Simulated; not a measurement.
# Y2O6V2, PBE +U: a self-consistent calculation at fixed positions

Program: an electronic-structure code (development build), plane waves with its own PAW datasets. The cell is a known structure type with other elements put in, at an estimated volume. It was generated, and needn't be a real material.

## Input

Lengths are in Å, energies in eV and positions fractional. Keys for the starting density, mixing and convergence are left out.

```yaml
crystal:
  lattice:
    - [0.0, 3.77528775, 3.77528775]
    - [3.77528775, 0.0, 3.77528775]
    - [3.77528775, 3.77528775, 0.0]
  atoms:
    - { symbol: "Y", position: [0.0, 0.0, 0.0] }
    - { symbol: O, position: [0.0, 0.0, 0.5] }
    - { symbol: O, position: [0.5, 0.5, 0.0] }
    - { symbol: O, position: [0.5, 0.0, 0.0] }
    - { symbol: O, position: [0.0, 0.5, 0.5] }
    - { symbol: O, position: [0.5, 0.0, 0.5] }
    - { symbol: O, position: [0.0, 0.5, 0.0] }
    - { symbol: "Y", position: [0.5, 0.5, 0.5] }
    - { symbol: V, position: [0.25, 0.25, 0.25] }
    - { symbol: V, position: [0.75, 0.75, 0.75] }
kpoints:
  mp_grid: { grid: [4, 4, 4], shift: [0.0, 0.0, 0.0] }
magnetization:
  spin_polarized: false
scf:
  occupations: { method: methfessel_paxton, width: 0.0156 }
hamiltonian:
  pseudopotentials: { kind: paw }
  xc: pbe
  hubbard:
    projectors: all-electron-ortho-atomic
    sites: [{ species: V, l: d, u_eff: 2.36 }]
basis:
  ecutwfc: 420
```

## Result

- Free energy: -16933.1039 eV per cell, -1693.3104 eV per atom (its zero depends on the PAW datasets)
- Energy extrapolated to zero smearing: -16933.1037 eV per cell
- Valence electrons: 84
- k-points at the start of the run: 8
- Spin: not polarised

Electrons near each atom are the smooth valence density's integral over a sphere (radii in Å: Y 1.40, O 0.95, V 1.40). The spheres may overlap, only waves up to 11 Å⁻¹ are summed, and the values aren't ionic charges.

| Atom | Electrons |
|---|---|
| Y 1 | 8.70 |
| O 2 | 5.79 |
| O 3 | 5.79 |
| O 4 | 5.79 |
| O 5 | 5.79 |
| O 6 | 5.79 |
| O 7 | 5.79 |
| Y 8 | 8.70 |
| V 9 | 14.05 |
| V 10 | 14.05 |

Eigenvalues of the Hubbard occupation matrices (for one spin):

- V 9 3d: 0.27 0.27 0.41 0.41 0.41
- V 10 3d: 0.27 0.27 0.41 0.41 0.41

Long-wave Fourier components of the smooth valence density, as the integral over the cell of the density times exp(-iG·r), in electrons:

| h k l | d, Å | Re | Im |
|---|---|---|---|
| 0 1 1 | 3.775 | -16.2 | 0.00 |
| 1 0 1 | 3.775 | -16.2 | 0.00 |
| 1 1 0 | 3.775 | -16.2 | 0.00 |
| 0 1 -1 | 2.670 | 15.9 | 0.00 |
| 1 0 -1 | 2.670 | 15.9 | 0.00 |
| 1 1 2 | 2.670 | 15.9 | 0.00 |
| 1 -1 0 | 2.670 | 15.9 | 0.00 |
| 1 2 1 | 2.670 | 15.9 | 0.00 |
| 2 1 1 | 2.670 | 15.9 | 0.00 |
| 0 0 2 | 2.180 | 14.5 | 0.00 |
| 0 2 0 | 2.180 | 14.5 | 0.00 |
| 2 0 0 | 2.180 | 14.5 | 0.00 |
| 2 2 2 | 2.180 | 14.5 | 0.00 |
| 0 2 2 | 1.888 | 32.2 | 0.00 |

This state isn't known to be the ground state.
